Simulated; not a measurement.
# Si2As2Ta2, r2SCAN: a self-consistent calculation at fixed positions

Program: an electronic-structure code (development build), plane waves with its own PAW datasets. The cell is strained, with displaced atoms. It was generated, and needn't be a real material.

## Input

Lengths are in Å, energies in eV and positions fractional. Keys for the starting density, mixing and convergence are left out.

```yaml
crystal:
  lattice:
    - [3.500889, -0.038788, -0.021643]
    - [-0.038788, 3.512509, 0.023081]
    - [-0.048598, 0.051827, 7.866361]
  atoms:
    - { symbol: Si, position: [0.063237, 0.020601, 0.965509] }
    - { symbol: Si, position: [0.5555, 0.51301, 0.025249] }
    - { symbol: As, position: [0.46926, 0.98551, 0.559419] }
    - { symbol: As, position: [0.001905, 0.577301, 0.369297] }
    - { symbol: Ta, position: [0.506267, 0.007042, 0.25566] }
    - { symbol: Ta, position: [0.027129, 0.445019, 0.724761] }
kpoints:
  mp_grid: { grid: [5, 5, 3], shift: [0.0, 0.0, 0.0] }
magnetization:
  spin_polarized: false
scf:
  occupations: { method: fermi_dirac }
  lower_state_search: "off"
hamiltonian:
  pseudopotentials: { kind: paw }
  xc: r2scan
basis:
  ecutwfc: 500
```

## Result

- Free energy: -30896.8038 eV per cell, -5149.4673 eV per atom (its zero depends on the PAW datasets)
- Energy extrapolated to zero smearing: -30896.7803 eV per cell
- Valence electrons: 64
- k-points at the start of the run: 38
- Spin: not polarised

Electrons near each atom are the smooth valence density's integral over a sphere (radii in Å: Si 1.40, As 1.40, Ta 1.40). The spheres may overlap, only waves up to 11 Å⁻¹ are summed, and the values aren't ionic charges.

| Atom | Electrons |
|---|---|
| Si 1 | 3.75 |
| Si 2 | 3.73 |
| As 3 | 14.49 |
| As 4 | 14.55 |
| Ta 5 | 11.64 |
| Ta 6 | 11.20 |

Long-wave Fourier components of the smooth valence density, as its integral over the cell times exp(-iG·r), in electrons:

| h k l | d, Å | Re | Im |
|---|---|---|---|
| 0 0 1 | 7.865 | -18.3 | -5.08 |
| 0 0 2 | 3.933 | -5.38 | 1.87 |
| 0 1 0 | 3.512 | 1.76 | 3.09 |
| 1 0 0 | 3.500 | -0.01 | -3.36 |
| 0 1 1 | 3.222 | 2.78 | -6.54 |
| 1 0 -1 | 3.212 | -0.75 | -0.97 |
| 0 1 -1 | 3.191 | -8.03 | -1.38 |
| 1 0 1 | 3.183 | 3.85 | 5.03 |
| 0 1 2 | 2.636 | 2.41 | -9.60 |
| 1 0 -2 | 2.631 | -5.68 | -14.4 |
| 0 0 3 | 2.622 | 7.25 | 3.22 |
| 0 1 -2 | 2.603 | 10.7 | 13.9 |
| 1 0 2 | 2.599 | -8.09 | 13.0 |
| 1 -1 0 | 2.507 | -25.3 | -2.64 |

This state isn't known to be the ground state.
